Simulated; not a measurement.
# NaCl, revPBE: a self-consistent calculation at fixed positions

Program: an electronic-structure code (development build), plane waves with its own PAW datasets. The cell matches entry 2104025 of the Crystallography Open Database, at 0.986 times its volume per atom.

## Input

Lengths are in Å, energies in eV and positions fractional. Keys for the starting density, mixing and convergence are left out.

```yaml
crystal:
  lattice:
    - [2.84627858, 0.0, 0.0]
    - [0.0, 2.84627858, 0.0]
    - [0.0, 0.0, 2.84627858]
  atoms:
    - { symbol: Na, position: [0.0, 0.0, 0.0] }
    - { symbol: Cl, position: [0.5, 0.5, 0.5] }
kpoints:
  mp_grid: { grid: [6, 6, 6], shift: [0.0, 0.0, 0.0] }
magnetization:
  spin_polarized: false
scf:
  occupations: { method: fermi_dirac, width: 0.0135 }
  lower_state_search: "off"
hamiltonian:
  pseudopotentials: { kind: paw }
  xc: revpbe
basis:
  ecutwfc: 420
```

## Result

- Free energy: -2571.1579 eV per cell, -1285.5790 eV per atom (its zero depends on the PAW datasets)
- Energy extrapolated to zero smearing: -2571.1579 eV per cell
- Valence electrons: 16
- k-points at the start of the run: 20
- Spin: not polarised

Electrons near each atom are the smooth valence density's integral over a sphere (radii in Å: Na 1.40, Cl 1.28). The spheres may overlap, only waves up to 11 Å⁻¹ are summed, and the values aren't ionic charges.

| Atom | Electrons |
|---|---|
| Na 1 | 9.02 |
| Cl 2 | 6.61 |

Long-wave Fourier components of the smooth valence density, as its integral over the cell times exp(-iG·r), in electrons:

| h k l | d, Å | Re | Im |
|---|---|---|---|
| 0 0 1 | 2.846 | 3.14 | 0.00 |
| 0 1 0 | 2.846 | 3.14 | 0.00 |
| 1 0 0 | 2.846 | 3.14 | 0.00 |
| 0 1 1 | 2.013 | 6.83 | 0.00 |
| 0 1 -1 | 2.013 | 6.83 | 0.00 |
| 1 0 1 | 2.013 | 6.83 | 0.00 |
| 1 0 -1 | 2.013 | 6.83 | 0.00 |
| 1 1 0 | 2.013 | 6.83 | 0.00 |
| 1 -1 0 | 2.013 | 6.83 | 0.00 |
| 1 1 1 | 1.643 | 3.93 | 0.00 |
| 1 1 -1 | 1.643 | 3.93 | 0.00 |
| 1 -1 1 | 1.643 | 3.93 | 0.00 |
| 1 -1 -1 | 1.643 | 3.93 | 0.00 |
| 0 0 2 | 1.423 | 3.77 | 0.00 |

This state isn't known to be the ground state.
